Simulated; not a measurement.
# Rh4Lu2, PBE: a self-consistent calculation at fixed positions

Program: an electronic-structure code (development build), plane waves with its own PAW datasets. The cell is a known structure type with other elements put in, at an estimated volume. It was generated, and needn't be a real material.

## Input

Lengths are in Å, energies in eV and positions fractional. Keys for the starting density, mixing and convergence are left out.

```yaml
crystal:
  lattice:
    - [0.0, 3.725984, 3.725984]
    - [3.725984, 0.0, 3.725984]
    - [3.725984, 3.725984, 0.0]
  atoms:
    - { symbol: Rh, position: [0.625, 0.625, 0.625] }
    - { symbol: Rh, position: [0.125, 0.625, 0.625] }
    - { symbol: Rh, position: [0.625, 0.625, 0.125] }
    - { symbol: Rh, position: [0.625, 0.125, 0.625] }
    - { symbol: Lu, position: [0.0, 0.0, 0.0] }
    - { symbol: Lu, position: [0.25, 0.25, 0.25] }
kpoints:
  mp_grid: { grid: [4, 4, 4], shift: [0.0, 0.0, 0.0] }
magnetization:
  spin_polarized: false
scf:
  occupations: { method: cold, width: 0.0662 }
  lower_state_search: "off"
hamiltonian:
  pseudopotentials: { kind: paw }
  xc: pbe
basis:
  ecutwfc: 420
```

## Result

- Free energy: -55080.6491 eV per cell, -9180.1082 eV per atom (its zero depends on the PAW datasets)
- Energy extrapolated to zero smearing: -55080.6483 eV per cell
- Valence electrons: 118
- k-points at the start of the run: 8
- Spin: not polarised

Electrons near each atom are the smooth valence density's integral over a sphere (radii in Å: Rh 1.40, Lu 1.40). The spheres may overlap, only waves up to 11 Å⁻¹ are summed, and the values aren't ionic charges.

| Atom | Electrons |
|---|---|
| Rh 1 | 16.43 |
| Rh 2 | 16.43 |
| Rh 3 | 16.43 |
| Rh 4 | 16.43 |
| Lu 5 | 22.93 |
| Lu 6 | 22.93 |

Long-wave Fourier components of the smooth valence density, as the integral over the cell of the density times exp(-iG·r), in electrons:

| h k l | d, Å | Re | Im |
|---|---|---|---|
| 0 1 0 | 4.302 | 1.30 | -1.30 |
| 1 0 0 | 4.302 | 1.30 | -1.30 |
| 0 0 1 | 4.302 | 1.30 | -1.30 |
| 1 1 1 | 4.302 | 1.30 | 1.30 |
| 1 -1 0 | 2.635 | 31.5 | 0.00 |
| 0 1 -1 | 2.635 | 31.5 | 0.00 |
| 1 0 -1 | 2.635 | 31.5 | 0.00 |
| 1 2 1 | 2.635 | 31.5 | 0.00 |
| 2 1 1 | 2.635 | 31.5 | 0.00 |
| 1 1 2 | 2.635 | 31.5 | 0.00 |
| 0 2 1 | 2.247 | 25.1 | 25.1 |
| 1 1 -1 | 2.247 | 25.1 | -25.1 |
| 1 2 0 | 2.247 | 25.1 | 25.1 |
| 2 0 1 | 2.247 | 25.1 | 25.1 |

This state isn't known to be the ground state.
